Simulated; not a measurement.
# Mg6Sb4, LDA: a self-consistent calculation at fixed positions

Program: an electronic-structure code (development build), plane waves with its own PAW datasets. The cell is a known structure type with other elements put in, at an estimated volume, with no exact symmetry. It was generated, and needn't be a real material.

## Input

Lengths are in Å, energies in eV and positions fractional. Keys for the starting density, mixing and convergence are left out.

```yaml
crystal:
  lattice:
    - [6.58324772, 3.77450482, -0.02346018]
    - [-2.23046699, 3.83694753, 0.00103317]
    - [-0.01936224, -0.00929257, 6.96202475]
  atoms:
    - { symbol: Mg, position: [0.162663, 0.464554, 0.627694] }
    - { symbol: Mg, position: [0.664886, 0.003587, 0.631443] }
    - { symbol: Mg, position: [0.332173, 0.987232, 0.351992] }
    - { symbol: Mg, position: [0.836571, 0.520317, 0.367079] }
    - { symbol: Sb, position: [0.183469, 0.486433, 0.236956] }
    - { symbol: Sb, position: [0.656444, 0.975259, 0.236085] }
    - { symbol: Sb, position: [0.343323, 0.996365, 0.764622] }
    - { symbol: Sb, position: [0.840501, 0.489696, 0.769835] }
    - { symbol: Mg, position: [0.00149, 0.000852, 0.994327] }
    - { symbol: Mg, position: [0.496361, 0.488466, 0.987219] }
kpoints:
  mp_grid: { grid: [3, 4, 3], shift: [0.5, 0.5, 0.5] }
magnetization:
  spin_polarized: false
scf:
  occupations: { method: methfessel_paxton, width: 0.0135 }
  lower_state_search: "off"
hamiltonian:
  pseudopotentials: { kind: paw }
  xc: lda
basis:
  ecutwfc: 420
```

## Result

- Free energy: -36756.4542 eV per cell, -3675.6454 eV per atom (its zero depends on the PAW datasets)
- Energy extrapolated to zero smearing: -36756.4542 eV per cell
- Valence electrons: 120
- k-points at the start of the run: 18
- Spin: not polarised

Electrons near each atom are the smooth valence density's integral over a sphere (radii in Å: Mg 1.40, Sb 1.40). The spheres may overlap, only waves up to 11 Å⁻¹ are summed, and the values aren't ionic charges.

| Atom | Electrons |
|---|---|
| Mg 1 | 9.12 |
| Mg 2 | 9.13 |
| Mg 3 | 9.21 |
| Mg 4 | 9.07 |
| Sb 5 | 13.43 |
| Sb 6 | 13.40 |
| Sb 7 | 13.40 |
| Sb 8 | 13.40 |
| Mg 9 | 8.78 |
| Mg 10 | 8.83 |

Long-wave Fourier components of the smooth valence density, as its integral over the cell times exp(-iG·r), in electrons:

| h k l | d, Å | Re | Im |
|---|---|---|---|
| 1 0 0 | 7.588 | -1.92 | -1.35 |
| 0 0 1 | 6.962 | -0.79 | 0.17 |
| 1 0 -1 | 5.146 | 1.22 | -1.68 |
| 1 0 1 | 5.114 | -2.31 | 1.02 |
| 0 1 0 | 4.438 | 0.19 | -0.62 |
| 1 -1 0 | 3.841 | -19.1 | 2.47 |
| 1 1 0 | 3.821 | -25.2 | -1.32 |
| 2 0 0 | 3.794 | -19.3 | 1.80 |
| 0 1 1 | 3.743 | 4.11 | -0.74 |
| 0 1 -1 | 3.742 | -3.55 | 0.10 |
| 0 0 2 | 3.481 | -28.3 | 2.38 |
| 1 -1 -1 | 3.368 | 7.39 | 0.73 |
| 1 -1 1 | 3.358 | 36.0 | -3.74 |
| 1 1 -1 | 3.353 | 9.64 | -1.88 |

This state isn't known to be the ground state.
